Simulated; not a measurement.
# TbIrO6Ba2, PBE: a self-consistent calculation at fixed positions

Program: an electronic-structure code (development build), plane waves with its own PAW datasets. The cell is disordered. It was generated, and needn't be a real material.

## Input

Lengths are in Å, energies in eV and positions fractional. Keys for the starting density, mixing and convergence are left out.

```yaml
crystal:
  lattice:
    - [5.796797, 0.58844, 0.447215]
    - [0.087981, 4.507523, 0.219986]
    - [0.323819, 0.15807, 5.885168]
  atoms:
    - { symbol: Tb, position: [0.003192, 0.143753, 0.913428] }
    - { symbol: Ir, position: [0.61676, 0.813222, 0.558941] }
    - { symbol: O, position: [0.465879, 0.257363, 0.609913] }
    - { symbol: O, position: [0.402543, 0.9224, 0.862416] }
    - { symbol: O, position: [0.743402, 0.009551, 0.2447] }
    - { symbol: O, position: [0.727618, 0.378908, 0.671493] }
    - { symbol: O, position: [0.040703, 0.635775, 0.090589] }
    - { symbol: O, position: [0.078101, 0.639442, 0.788584] }
    - { symbol: Ba, position: [0.14684, 0.921418, 0.407183] }
    - { symbol: Ba, position: [0.46344, 0.40522, 0.058307] }
kpoints:
  mp_grid: { grid: [3, 4, 3], shift: [0.0, 0.5, 0.5] }
magnetization:
  spin_polarized: false
scf:
  occupations: { method: fermi_dirac }
  lower_state_search: "off"
hamiltonian:
  pseudopotentials: { kind: paw }
  xc: pbe
basis:
  ecutwfc: 420
```

## Result

- Free energy: -37172.9064 eV per cell, -3717.2906 eV per atom (its zero depends on the PAW datasets)
- Energy extrapolated to zero smearing: -37172.4431 eV per cell
- Valence electrons: 92
- k-points at the start of the run: 18
- Spin: not polarised

Electrons near each atom are the smooth valence density's integral over a sphere (radii in Å: Tb 1.40, Ir 1.40, O 0.95, Ba 1.40). The spheres may overlap, only waves up to 11 Å⁻¹ are summed, and the values aren't ionic charges.

| Atom | Electrons |
|---|---|
| Tb 1 | 16.97 |
| Ir 2 | 15.94 |
| O 3 | 5.47 |
| O 4 | 5.61 |
| O 5 | 5.59 |
| O 6 | 5.54 |
| O 7 | 5.53 |
| O 8 | 5.52 |
| Ba 9 | 7.52 |
| Ba 10 | 7.52 |

Long-wave Fourier components of the smooth valence density, as the integral over the cell of the density times exp(-iG·r), in electrons:

| h k l | d, Å | Re | Im |
|---|---|---|---|
| 0 0 1 | 5.832 | 4.03 | 16.6 |
| 1 0 0 | 5.753 | 1.94 | 4.74 |
| 0 1 0 | 4.471 | 13.6 | 1.51 |
| 1 0 1 | 4.380 | 19.7 | -11.8 |
| 1 0 -1 | 3.861 | 19.5 | -9.44 |
| 1 1 0 | 3.744 | 2.82 | -2.45 |
| 0 1 1 | 3.658 | 1.26 | -13.6 |
| 0 1 -1 | 3.448 | -6.37 | -10.4 |
| 1 1 1 | 3.360 | 23.0 | -1.65 |
| 1 -1 0 | 3.349 | 1.03 | 5.87 |
| 1 1 -1 | 2.977 | -1.94 | 0.48 |
| 1 -1 1 | 2.939 | -0.17 | 0.06 |
| 0 0 2 | 2.916 | 7.38 | -1.31 |
| 2 0 0 | 2.877 | 17.3 | -12.4 |

This state isn't known to be the ground state. Spin polarisation was switched off, and a magnetic state may lie much lower.
